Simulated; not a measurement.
# NH3, revPBE0: a self-consistent calculation at fixed positions

Program: an electronic-structure code (development build), plane waves with its own PAW datasets. The system is an isolated atom, molecule or cluster in a periodic box.

## Input

Lengths are in Å, energies in eV and positions fractional. Keys for the starting density, mixing and convergence are left out.

```yaml
crystal:
  lattice:
    - [8.793565, 0.0, 0.0]
    - [0.0, 7.734499, 0.0]
    - [0.0, 0.0, 8.496596]
  atoms:
    - { symbol: "N", position: [0.513592586, 0.5413659, 0.468504234] }
    - { symbol: H, position: [0.596602151, 0.4586341, 0.417497213] }
    - { symbol: H, position: [0.507700538, 0.491173686, 0.582502787] }
    - { symbol: H, position: [0.403397849, 0.486613023, 0.42547665] }
kpoints:
  mp_grid: { grid: [1, 1, 1], shift: [0, 0, 0] }
magnetization:
  spin_polarized: false
scf:
  occupations: { method: fermi_dirac }
hamiltonian:
  pseudopotentials: { kind: paw }
  xc: revpbe0
basis:
  ecutwfc: 420
```

## Result

- Free energy: -433.6146 eV per cell, -108.4037 eV per atom (its zero depends on the PAW datasets)
- Valence electrons: 8
- k-points at the start of the run: 1
- Spin: not polarised

Electrons near each atom are the smooth valence density's integral over a sphere (radii in Å: N 1.02, H 0.66). The spheres may overlap, only waves up to 11 Å⁻¹ are summed, and the values aren't ionic charges.

| Atom | Electrons |
|---|---|
| N 1 | 5.27 |
| H 2 | 0.89 |
| H 3 | 0.93 |
| H 4 | 0.81 |

Long-wave Fourier components of the smooth valence density, as its integral over the cell times exp(-iG·r), in electrons:

| h k l | d, Å | Re | Im |
|---|---|---|---|
| 1 0 0 | 8.794 | -7.31 | 0.49 |
| 0 0 1 | 8.497 | -7.18 | -1.39 |
| 0 1 0 | 7.734 | -7.18 | 1.07 |
| 1 0 1 | 6.110 | 6.66 | 0.76 |
| 1 0 -1 | 6.110 | 6.50 | -1.64 |
| 1 1 0 | 5.808 | 6.52 | -1.46 |
| 1 -1 0 | 5.808 | 6.63 | 0.62 |
| 0 1 1 | 5.720 | 6.63 | 0.22 |
| 0 1 -1 | 5.720 | 6.29 | -2.25 |
| 1 1 1 | 4.795 | -6.11 | 0.29 |
| 1 1 -1 | 4.795 | -5.63 | 2.44 |
| 1 -1 1 | 4.795 | -5.88 | -1.66 |
| 1 -1 -1 | 4.795 | -6.08 | 0.46 |
| 2 0 0 | 4.397 | 5.61 | -0.82 |

This state isn't known to be the ground state.
